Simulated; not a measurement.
# Cl2N2Ti2, PBE0: a self-consistent calculation at fixed positions

Program: an electronic-structure code (development build), plane waves with its own PAW datasets. The cell is strained, with displaced atoms. It was generated, and needn't be a real material.

## Input

Lengths are in Å, energies in eV and positions fractional. Keys for the starting density, mixing and convergence are left out.

```yaml
crystal:
  lattice:
    - [3.85966, -0.042911, -0.005074]
    - [-0.035511, 3.177633, -0.056593]
    - [-0.010057, -0.135542, 7.284275]
  atoms:
    - { symbol: Cl, position: [0.007771, 0.002543, 0.345482] }
    - { symbol: Cl, position: [0.525055, 0.51328, 0.676464] }
    - { symbol: "N", position: [0.010538, 0.037434, 0.936562] }
    - { symbol: "N", position: [0.505459, 0.499497, 0.03352] }
    - { symbol: Ti, position: [0.011806, 0.524872, 0.085211], spin: 1.0 }
    - { symbol: Ti, position: [0.508286, 0.006907, 0.907188], spin: 1.0 }
kpoints:
  mp_grid: { grid: [3, 3, 2], shift: [0, 0, 0] }
magnetization:
  spin_polarized: true
scf:
  occupations: { method: fermi_dirac }
hamiltonian:
  pseudopotentials: { kind: paw }
  xc: pbe0
basis:
  ecutwfc: 420
```

## Result

The hybrid ran on the mesh above. Its free energy and density were then corrected to a 5×6×3 mesh, by adding the change that a PBE run showed between the two meshes.

- Free energy: -7935.7894 eV per cell, -1322.6316 eV per atom (its zero depends on the PAW datasets)
- Valence electrons: 48
- k-points at the start of the run: 10
- Spin: collinear, with every site's spin moment under 0.01 μB

Electrons near each atom are the smooth valence density's integral over a sphere (radii in Å: Cl 1.28, N 1.02, Ti 1.40). The spheres may overlap, only waves up to 11 Å⁻¹ are summed, and the values aren't ionic charges.

| Atom | Electrons |
|---|---|
| Cl 1 | 6.27 |
| Cl 2 | 6.37 |
| N 3 | 5.21 |
| N 4 | 5.31 |
| Ti 5 | 11.95 |
| Ti 6 | 12.52 |

Long-wave Fourier components of the smooth valence density, as its integral over the cell times exp(-iG·r), in electrons:

| h k l | d, Å | Re | Im |
|---|---|---|---|
| 0 0 1 | 7.281 | 20.8 | 1.73 |
| 1 0 0 | 3.859 | -0.02 | 0.18 |
| 0 0 2 | 3.640 | 9.29 | 2.21 |
| 1 0 -1 | 3.414 | 0.58 | 12.6 |
| 1 0 1 | 3.405 | -1.70 | -13.5 |
| 0 1 0 | 3.175 | 0.01 | 0.25 |
| 0 1 -1 | 2.950 | -1.51 | -3.64 |
| 0 1 1 | 2.873 | -0.03 | 3.33 |
| 1 0 -2 | 2.652 | 0.60 | 2.89 |
| 1 0 2 | 2.644 | 0.46 | -3.66 |
| 1 -1 0 | 2.479 | -1.20 | -0.33 |
| 0 1 -2 | 2.437 | -2.30 | -18.3 |
| 0 0 3 | 2.427 | 7.00 | -0.10 |
| 1 1 0 | 2.425 | -1.33 | 0.26 |

This state isn't known to be the ground state. A hybrid can settle in a wrong state on a partly filled d or f shell, so these values are doubtful.
